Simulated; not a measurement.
# Si2Ag, HSE06: a self-consistent calculation at fixed positions

Program: an electronic-structure code (development build), plane waves with its own PAW datasets. The cell is a known structure type with other elements put in, at an estimated volume. It was generated, and needn't be a real material.

## Input

Lengths are in Å, energies in eV and positions fractional. Keys for the starting density, mixing and convergence are left out.

```yaml
crystal:
  lattice:
    - [3.517598, 0.0, 0.0]
    - [-1.758799, 3.046334, 0.0]
    - [0.0, 0.0, 3.799006]
  atoms:
    - { symbol: Si, position: [0.3333, 0.6667, 0.5] }
    - { symbol: Si, position: [0.6666, 0.3333, 0.5] }
    - { symbol: Ag, position: [0.0, 0.0, 0.0] }
kpoints:
  mp_grid: { grid: [4, 4, 3], shift: [0, 0, 0] }
magnetization:
  spin_polarized: false
scf:
  occupations: { method: fermi_dirac }
hamiltonian:
  pseudopotentials: { kind: paw }
  xc: hse06
basis:
  ecutwfc: 420
```

## Result

The hybrid ran on the mesh above. Its free energy and density were then corrected to a 6×6×5 mesh, by adding the change that a PBE run showed between the two meshes.

- Free energy: -8862.5836 eV per cell, -2954.1945 eV per atom (its zero depends on the PAW datasets)
- Valence electrons: 27
- k-points at the start of the run: 14
- Spin: not polarised

Electrons near each atom are the smooth valence density's integral over a sphere (radii in Å: Si 1.40, Ag 1.40). The spheres may overlap, only waves up to 11 Å⁻¹ are summed, and the values aren't ionic charges.

| Atom | Electrons |
|---|---|
| Si 1 | 4.47 |
| Si 2 | 4.47 |
| Ag 3 | 18.31 |

Long-wave Fourier components of the smooth valence density, as its integral over the cell times exp(-iG·r), in electrons:

| h k l | d, Å | Re | Im |
|---|---|---|---|
| 0 0 1 | 3.799 | 10.8 | 0.00 |
| 0 1 0 | 3.046 | 11.6 | 0.00 |
| 1 0 0 | 3.046 | 11.6 | 0.00 |
| 1 -1 0 | 3.046 | 11.6 | 0.00 |
| 0 1 1 | 2.377 | 10.8 | 0.00 |
| 0 1 -1 | 2.377 | 10.8 | 0.00 |
| 1 0 1 | 2.377 | 10.8 | 0.00 |
| 1 0 -1 | 2.377 | 10.8 | 0.00 |
| 1 -1 1 | 2.377 | 10.8 | 0.00 |
| 1 -1 -1 | 2.377 | 10.8 | 0.00 |
| 0 0 2 | 1.899 | 7.86 | 0.00 |
| 1 1 0 | 1.759 | 6.44 | 0.00 |
| 1 -2 0 | 1.759 | 6.44 | 0.00 |
| 2 -1 0 | 1.759 | 6.44 | 0.00 |

This state isn't known to be the ground state.
